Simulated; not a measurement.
# Ru2PrGe2, PBE: a self-consistent calculation at fixed positions

Program: an electronic-structure code (development build), plane waves with its own PAW datasets. The cell matches entry 1538019 of the Crystallography Open Database, at 1.018 times its volume per atom.

## Input

Lengths are in Å, energies in eV and positions fractional. Keys for the starting density, mixing and convergence are left out.

```yaml
crystal:
  lattice:
    - [0.0, 4.288454, 0.0]
    - [4.288454, 0.0, 0.0]
    - [2.144227, 2.144227, -5.04092]
  atoms:
    - { symbol: Ru, position: [0.75, 0.25, 0.5] }
    - { symbol: Ru, position: [0.25, 0.75, 0.5] }
    - { symbol: Pr, position: [0.0, 0.0, 0.0] }
    - { symbol: Ge, position: [0.375, 0.375, 0.25] }
    - { symbol: Ge, position: [0.625, 0.625, 0.75] }
kpoints:
  mp_grid: { grid: [5, 5, 4], shift: [0.5, 0.5, 0.5] }
magnetization:
  spin_polarized: false
scf:
  occupations: { method: fermi_dirac }
  lower_state_search: "off"
hamiltonian:
  pseudopotentials: { kind: paw }
  xc: pbe
basis:
  ecutwfc: 420
```

## Result

- Free energy: -27284.5593 eV per cell, -5456.9119 eV per atom (its zero depends on the PAW datasets)
- Energy extrapolated to zero smearing: -27284.3396 eV per cell
- Valence electrons: 73
- k-points at the start of the run: 30
- Spin: not polarised

Electrons near each atom are the smooth valence density's integral over a sphere (radii in Å: Ru 1.40, Pr 1.40, Ge 1.40). The spheres may overlap, only waves up to 11 Å⁻¹ are summed, and the values aren't ionic charges.

| Atom | Electrons |
|---|---|
| Ru 1 | 15.25 |
| Ru 2 | 15.25 |
| Pr 3 | 10.38 |
| Ge 4 | 13.42 |
| Ge 5 | 13.42 |

Long-wave Fourier components of the smooth valence density, as its integral over the cell times exp(-iG·r), in electrons:

| h k l | d, Å | Re | Im |
|---|---|---|---|
| 0 0 1 | 5.041 | -17.3 | 0.00 |
| 0 1 0 | 3.946 | -7.95 | 0.00 |
| 0 1 1 | 3.946 | -7.95 | 0.00 |
| 1 0 0 | 3.946 | -7.95 | 0.00 |
| 1 0 1 | 3.946 | -7.95 | 0.00 |
| 1 1 1 | 3.032 | 5.56 | 0.00 |
| 1 -1 0 | 3.032 | 5.56 | 0.00 |
| 0 1 2 | 2.645 | 17.2 | 0.00 |
| 0 1 -1 | 2.645 | 17.2 | 0.00 |
| 1 0 2 | 2.645 | 17.2 | 0.00 |
| 1 0 -1 | 2.645 | 17.2 | 0.00 |
| 1 1 0 | 2.599 | 21.0 | 0.00 |
| 1 1 2 | 2.599 | 21.0 | 0.00 |
| 1 -1 1 | 2.599 | 21.0 | 0.00 |

This state isn't known to be the ground state.
